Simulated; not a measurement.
# ScAu2InPb3Hf, PBEsol: a self-consistent calculation at fixed positions

Program: an electronic-structure code (development build), plane waves with its own PAW datasets. The cell is a stack of two films. It was generated, and needn't be a real material.

## Input

Lengths are in Å, energies in eV and positions fractional. Keys for the starting density, mixing and convergence are left out.

```yaml
crystal:
  lattice:
    - [4.679295, 0.051341, -0.030418]
    - [-0.051341, -4.790546, 0.02432]
    - [-0.058388, -0.046684, 9.320942]
  atoms:
    - { symbol: Sc, position: [0.121304, 0.537303, 0.263035] }
    - { symbol: Au, position: [0.585741, 0.530168, 0.081293] }
    - { symbol: Au, position: [0.118247, 0.033452, 0.094556] }
    - { symbol: In, position: [0.638497, 0.014351, 0.276466] }
    - { symbol: Pb, position: [0.879398, 0.702184, 0.557761] }
    - { symbol: Pb, position: [0.382535, 0.173939, 0.548645] }
    - { symbol: Pb, position: [0.860522, 0.174199, 0.813066] }
    - { symbol: Hf, position: [0.38645, 0.62489, 0.80355] }
kpoints:
  mp_grid: { grid: [4, 4, 2], shift: [0.5, 0.0, 0.0] }
magnetization:
  spin_polarized: false
scf:
  occupations: { method: methfessel_paxton, width: 0.2575 }
  lower_state_search: "off"
hamiltonian:
  pseudopotentials: { kind: paw }
  xc: pbesol
basis:
  ecutwfc: 420
```

## Result

- Free energy: -84513.8010 eV per cell, -10564.2251 eV per atom (its zero depends on the PAW datasets)
- Energy extrapolated to zero smearing: -84513.8028 eV per cell
- Valence electrons: 130
- k-points at the start of the run: 16
- Spin: not polarised

Electrons near each atom are the smooth valence density's integral over a sphere (radii in Å: Sc 1.40, Au 1.40, In 1.40, Pb 1.40, Hf 1.40). The spheres may overlap, only waves up to 11 Å⁻¹ are summed, and the values aren't ionic charges.

| Atom | Electrons |
|---|---|
| Sc 1 | 9.41 |
| Au 2 | 17.82 |
| Au 3 | 17.79 |
| In 4 | 11.46 |
| Pb 5 | 12.08 |
| Pb 6 | 12.06 |
| Pb 7 | 12.04 |
| Hf 8 | 23.69 |

Long-wave Fourier components of the smooth valence density, as its integral over the cell times exp(-iG·r), in electrons:

| h k l | d, Å | Re | Im |
|---|---|---|---|
| 0 0 1 | 9.320 | 16.5 | 2.73 |
| 0 1 0 | 4.790 | -6.83 | 7.29 |
| 1 0 0 | 4.678 | -12.0 | -6.35 |
| 0 0 2 | 4.660 | -11.6 | -15.0 |
| 0 1 1 | 4.277 | -12.1 | -11.3 |
| 0 1 -1 | 4.243 | -0.58 | 12.9 |
| 1 0 -1 | 4.202 | -9.13 | 4.09 |
| 1 0 1 | 4.160 | 1.26 | -12.0 |
| 1 -1 0 | 3.383 | 15.5 | 8.88 |
| 0 1 2 | 3.357 | 3.50 | -10.9 |
| 0 1 -2 | 3.324 | 7.90 | -0.42 |
| 1 0 -2 | 3.322 | 4.86 | 9.24 |
| 1 1 0 | 3.311 | 19.8 | -2.58 |
| 1 0 2 | 3.281 | 4.28 | -2.12 |

This state isn't known to be the ground state.
